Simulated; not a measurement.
# O2BC4H9, r2SCAN: a self-consistent calculation at fixed positions

Program: an electronic-structure code (development build), plane waves with its own PAW datasets. The system is an isolated atom, molecule or cluster in a periodic box.

## Input

Lengths are in Å, energies in eV and positions fractional. Keys for the starting density, mixing and convergence are left out.

```yaml
crystal:
  lattice:
    - [13.814857, 0.0, 0.0]
    - [0.0, 12.358868, 0.0]
    - [0.0, 0.0, 11.737552]
  atoms:
    - { symbol: O, position: [0.610930499, 0.500076568, 0.35968043] }
    - { symbol: B, position: [0.51920431, 0.529600852, 0.410626947] }
    - { symbol: C, position: [0.627945577, 0.386435855, 0.395806505] }
    - { symbol: C, position: [0.517139328, 0.581426321, 0.526967187] }
    - { symbol: C, position: [0.418768983, 0.531119675, 0.572334088] }
    - { symbol: C, position: [0.377000346, 0.452666293, 0.477108016] }
    - { symbol: O, position: [0.419327505, 0.465005347, 0.368123831] }
    - { symbol: H, position: [0.701523553, 0.364915511, 0.354783164] }
    - { symbol: H, position: [0.626258661, 0.371747634, 0.47499451] }
    - { symbol: H, position: [0.572093559, 0.333639712, 0.351300628] }
    - { symbol: H, position: [0.569004619, 0.546597152, 0.591047266] }
    - { symbol: H, position: [0.502539051, 0.666360288, 0.529688594] }
    - { symbol: H, position: [0.432460492, 0.479965671, 0.648699372] }
    - { symbol: H, position: [0.367879396, 0.588960101, 0.602437988] }
    - { symbol: H, position: [0.298476447, 0.498031042, 0.456271557] }
    - { symbol: H, position: [0.354442118, 0.384906738, 0.50777875] }
kpoints:
  mp_grid: { grid: [1, 1, 1], shift: [0.0, 0.0, 0.0] }
magnetization:
  spin_polarized: false
scf:
  occupations: { method: fixed }
  lower_state_search: "off"
hamiltonian:
  pseudopotentials: { kind: paw }
  xc: r2scan
basis:
  ecutwfc: 500
```

## Result

- Free energy: -2441.8208 eV per cell, -152.6138 eV per atom (its zero depends on the PAW datasets)
- Valence electrons: 40
- k-points at the start of the run: 1
- Spin: not polarised

Electrons near each atom are the smooth valence density's integral over a sphere (radii in Å: O 0.95, B 1.15, C 1.06, H 0.66). The spheres may overlap, only waves up to 11 Å⁻¹ are summed, and the values aren't ionic charges.

| Atom | Electrons |
|---|---|
| O 1 | 5.89 |
| B 2 | 3.74 |
| C 3 | 4.65 |
| C 4 | 4.62 |
| C 5 | 4.55 |
| C 6 | 4.74 |
| O 7 | 5.81 |
| H 8 | 0.81 |
| H 9 | 1.09 |
| H 10 | 0.83 |
| H 11 | 0.83 |
| H 12 | 0.89 |
| H 13 | 0.87 |
| H 14 | 0.92 |
| H 15 | 0.75 |
| H 16 | 1.07 |

Long-wave Fourier components of the smooth valence density, as its integral over the cell times exp(-iG·r), in electrons:

| h k l | d, Å | Re | Im |
|---|---|---|---|
| 1 0 0 | 13.815 | -31.4 | -0.51 |
| 0 1 0 | 12.359 | -35.1 | -3.16 |
| 0 0 1 | 11.738 | -31.3 | -11.0 |
| 1 1 0 | 9.211 | 29.3 | 2.61 |
| 1 -1 0 | 9.211 | 26.1 | 0.26 |
| 1 0 1 | 8.945 | 29.0 | 9.53 |
| 1 0 -1 | 8.945 | 20.2 | -6.39 |
| 0 1 1 | 8.511 | 22.5 | 11.5 |
| 0 1 -1 | 8.511 | 32.1 | -7.84 |
| 1 1 1 | 7.246 | -22.5 | -10.6 |
| 1 1 -1 | 7.246 | -22.5 | 5.72 |
| 1 -1 1 | 7.246 | -27.6 | -7.90 |
| 1 -1 -1 | 7.246 | -13.6 | 4.18 |
| 2 0 0 | 6.907 | 12.5 | 1.10 |

This state isn't known to be the ground state.
